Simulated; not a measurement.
# Pt4Ge4, r2SCAN: a self-consistent calculation at fixed positions

Program: an electronic-structure code (development build), plane waves with its own PAW datasets. The cell is a crystal's, with a point defect. It was generated, and needn't be a real material.

## Input

Lengths are in Å, energies in eV and positions fractional. Keys for the starting density, mixing and convergence are left out.

```yaml
crystal:
  lattice:
    - [5.652409, 0.039044, -0.046848]
    - [0.02524, 3.715658, 0.057458]
    - [-0.049838, 0.094556, 5.973094]
  atoms:
    - { symbol: Pt, position: [0.005145, 0.277163, 0.174289] }
    - { symbol: Ge, position: [0.532212, 0.758717, 0.701312] }
    - { symbol: Pt, position: [0.515486, 0.228423, 0.335391] }
    - { symbol: Pt, position: [0.988624, 0.751392, 0.811867] }
    - { symbol: Ge, position: [0.153733, 0.262718, 0.558692] }
    - { symbol: Ge, position: [0.306123, 0.741002, 0.08145] }
    - { symbol: Pt, position: [0.654662, 0.246771, 0.937317] }
    - { symbol: Ge, position: [0.826016, 0.759531, 0.436898] }
kpoints:
  mp_grid: { grid: [3, 5, 3], shift: [0.0, 0.0, 0.5] }
magnetization:
  spin_polarized: false
scf:
  occupations: { method: gaussian, width: 0.0229 }
  lower_state_search: "off"
hamiltonian:
  pseudopotentials: { kind: paw }
  xc: r2scan
basis:
  ecutwfc: 500
```

## Result

- Free energy: -67358.4292 eV per cell, -8419.8037 eV per atom (its zero depends on the PAW datasets)
- Energy extrapolated to zero smearing: -67358.4288 eV per cell
- Valence electrons: 128
- k-points at the start of the run: 23
- Spin: not polarised

Electrons near each atom are the smooth valence density's integral over a sphere (radii in Å: Pt 1.40, Ge 1.40). The spheres may overlap, only waves up to 11 Å⁻¹ are summed, and the values aren't ionic charges.

| Atom | Electrons |
|---|---|
| Pt 1 | 17.37 |
| Ge 2 | 13.38 |
| Pt 3 | 17.28 |
| Pt 4 | 17.36 |
| Ge 5 | 13.25 |
| Ge 6 | 13.24 |
| Pt 7 | 17.42 |
| Ge 8 | 13.43 |

Long-wave Fourier components of the smooth valence density, as its integral over the cell times exp(-iG·r), in electrons:

| h k l | d, Å | Re | Im |
|---|---|---|---|
| 0 0 1 | 5.970 | 3.62 | -1.39 |
| 1 0 0 | 5.651 | 3.08 | 6.61 |
| 1 0 -1 | 4.139 | 5.08 | -1.48 |
| 1 0 1 | 4.070 | -4.14 | 0.33 |
| 0 1 0 | 3.714 | -0.30 | -3.94 |
| 0 1 1 | 3.199 | -25.2 | 1.00 |
| 1 1 0 | 3.124 | -4.37 | 5.75 |
| 0 1 -1 | 3.110 | 20.8 | -0.65 |
| 1 -1 0 | 3.084 | -3.54 | -1.25 |
| 0 0 2 | 2.985 | -0.61 | 2.69 |
| 2 0 0 | 2.826 | 19.6 | -9.61 |
| 1 1 1 | 2.788 | 28.8 | -1.74 |
| 1 -1 -1 | 2.780 | -30.6 | -6.34 |
| 1 1 -1 | 2.749 | 30.5 | 1.45 |

This state isn't known to be the ground state.
